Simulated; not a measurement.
# NaOCN, PBE: a self-consistent calculation at fixed positions

Program: an electronic-structure code (development build), plane waves with its own PAW datasets. The cell is strained, with displaced atoms. It was generated, and needn't be a real material.

## Input

Lengths are in Å, energies in eV and positions fractional. Keys for the starting density, mixing and convergence are left out.

```yaml
crystal:
  lattice:
    - [1.196368, -3.44965, -0.010576]
    - [-0.009458, 1.920849, -3.07596]
    - [4.276074, 3.426418, 0.013041]
  atoms:
    - { symbol: Na, position: [0.446631, 0.434015, 0.492831] }
    - { symbol: O, position: [0.941566, 0.10303, 0.741178] }
    - { symbol: C, position: [0.028009, 0.008829, 0.990616] }
    - { symbol: "N", position: [0.070307, 0.944716, 0.233718] }
kpoints:
  mp_grid: { grid: [6, 6, 4], shift: [0.5, 0.5, 0.0] }
magnetization:
  spin_polarized: false
scf:
  occupations: { method: fermi_dirac, width: 0.0153 }
  lower_state_search: "off"
hamiltonian:
  pseudopotentials: { kind: paw }
  xc: pbe
basis:
  ecutwfc: 420
```

## Result

- Free energy: -2689.7890 eV per cell, -672.4473 eV per atom (its zero depends on the PAW datasets)
- Energy extrapolated to zero smearing: -2689.7890 eV per cell
- Valence electrons: 24
- k-points at the start of the run: 72
- Spin: not polarised

Electrons near each atom are the smooth valence density's integral over a sphere (radii in Å: Na 1.40, O 0.95, C 1.06, N 1.02). The spheres may overlap, only waves up to 11 Å⁻¹ are summed, and the values aren't ionic charges.

| Atom | Electrons |
|---|---|
| Na 1 | 8.38 |
| O 2 | 5.91 |
| C 3 | 5.12 |
| N 4 | 5.20 |

Long-wave Fourier components of the smooth valence density, as its integral over the cell times exp(-iG·r), in electrons:

| h k l | d, Å | Re | Im |
|---|---|---|---|
| 0 0 1 | 5.063 | -4.60 | 0.74 |
| 1 0 0 | 3.094 | 3.19 | -2.51 |
| 1 -1 -1 | 3.084 | 1.89 | 0.09 |
| 0 1 0 | 3.082 | 2.91 | -4.37 |
| 1 0 -1 | 2.928 | 11.4 | 0.16 |
| 1 -1 0 | 2.910 | 13.2 | 0.55 |
| 0 1 1 | 2.897 | 11.8 | 3.50 |
| 0 0 2 | 2.531 | 1.03 | -0.45 |
| 0 1 -1 | 2.430 | 4.11 | 1.84 |
| 1 0 1 | 2.423 | 4.71 | 2.89 |
| 1 -1 -2 | 2.423 | 3.67 | -1.98 |
| 1 0 -2 | 2.198 | -9.43 | -1.12 |
| 1 -1 1 | 2.188 | -8.85 | -0.12 |
| 0 1 2 | 2.176 | -8.54 | -2.22 |

This state isn't known to be the ground state.
